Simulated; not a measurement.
# F12FePdCrHg, PBEsol: a self-consistent calculation at fixed positions

Program: an electronic-structure code (development build), plane waves with its own PAW datasets. The cell is a stack of two films. It was generated, and needn't be a real material.

## Input

Lengths are in Å, energies in eV and positions fractional. Keys for the starting density, mixing and convergence are left out.

```yaml
crystal:
  lattice:
    - [4.992142, -0.007329, 0.0005]
    - [-2.489262, -4.650624, 0.002971]
    - [0.000945, -0.006549, 9.422895]
  atoms:
    - { symbol: F, position: [0.809633, 0.640537, 0.122601], spin: 0.6 }
    - { symbol: F, position: [0.337928, 0.719102, 0.230132], spin: 0.6 }
    - { symbol: F, position: [0.917648, 0.83078, 0.390354], spin: 0.6 }
    - { symbol: F, position: [0.349192, 0.035173, 0.039106], spin: 0.6 }
    - { symbol: F, position: [0.414931, 0.210801, 0.34231], spin: 0.6 }
    - { symbol: F, position: [0.850318, 0.077542, 0.170643], spin: 0.6 }
    - { symbol: Fe, position: [0.874536, 0.46817, 0.279725], spin: 0.22 }
    - { symbol: Pd, position: [0.577339, 0.837611, 0.064354], spin: 4.01 }
    - { symbol: F, position: [0.840965, 0.464791, 0.568601], spin: 0.6 }
    - { symbol: F, position: [0.102908, 0.155914, 0.573531], spin: 0.6 }
    - { symbol: F, position: [0.518562, 0.857321, 0.563007], spin: 0.6 }
    - { symbol: F, position: [0.827884, 0.824199, 0.779156], spin: 0.6 }
    - { symbol: F, position: [0.495001, 0.119756, 0.765265], spin: 0.6 }
    - { symbol: F, position: [0.124095, 0.455999, 0.773389], spin: 0.6 }
    - { symbol: Cr, position: [0.795217, 0.127604, 0.668453], spin: -3.0 }
    - { symbol: Hg, position: [0.531206, 0.509741, 0.931021], spin: 0.6 }
kpoints:
  mp_grid: { grid: [4, 4, 2], shift: [0.0, 0.5, 0.5] }
magnetization:
  spin_polarized: true
scf:
  occupations: { method: fermi_dirac, width: 0.0594 }
  lower_state_search: "off"
hamiltonian:
  pseudopotentials: { kind: paw }
  xc: pbesol
basis:
  ecutwfc: 420
```

## Result

- Free energy: -37962.2604 eV per cell, -2372.6413 eV per atom (its zero depends on the PAW datasets)
- Valence electrons: 152
- Spin: collinear
- Total spin moment of the cell: about 2.0 μB

Electrons near each atom are the smooth valence density's integral over a sphere (radii in Å: F 0.96, Fe 1.40, Pd 1.40, Cr 1.40, Hg 1.40). The spheres may overlap, only waves up to 11 Å⁻¹ are summed, and the values aren't ionic charges. The spin moments are the program's own, from other spheres that don't overlap.

| Atom | Electrons | Spin moment, μB |
|---|---|---|
| F 1 | 6.78 | 0.07 |
| F 2 | 6.69 | -0.14 |
| F 3 | 6.52 | 0.34 |
| F 4 | 6.67 | -0.08 |
| F 5 | 6.53 | 0.28 |
| F 6 | 6.85 | -0.10 |
| Fe 7 | 15.14 | 3.49 |
| Pd 8 | 19.10 | -0.55 |
| F 9 | 6.58 | 0.02 |
| F 10 | 6.63 | 0.04 |
| F 11 | 6.61 | -0.01 |
| F 12 | 6.65 | -0.02 |
| F 13 | 6.69 | 0.00 |
| F 14 | 6.62 | -0.04 |
| Cr 15 | 15.27 | -1.01 |
| Hg 16 | 19.02 | -0.06 |

Long-wave Fourier components of the smooth valence density, as its integral over the cell times exp(-iG·r), in electrons:

| h k l | d, Å | Re | Im |
|---|---|---|---|
| 0 0 1 | 9.423 | 14.1 | -2.66 |
| 0 0 2 | 4.711 | -8.71 | -16.2 |
| 0 1 0 | 4.654 | 0.21 | 6.88 |
| 1 0 0 | 4.405 | -13.4 | 32.8 |
| 1 -1 0 | 4.394 | -0.64 | 8.05 |
| 0 1 1 | 4.175 | 7.50 | 24.2 |
| 0 1 -1 | 4.171 | -21.9 | 12.5 |
| 1 0 1 | 3.992 | -29.6 | -4.37 |
| 1 0 -1 | 3.989 | -31.2 | 5.18 |
| 1 -1 -1 | 3.983 | 27.2 | -2.73 |
| 1 -1 1 | 3.982 | 0.52 | 13.0 |
| 0 1 2 | 3.313 | 8.23 | -12.4 |
| 0 1 -2 | 3.309 | 2.87 | 36.0 |
| 1 0 2 | 3.219 | -10.5 | -10.5 |

This state isn't known to be the ground state.
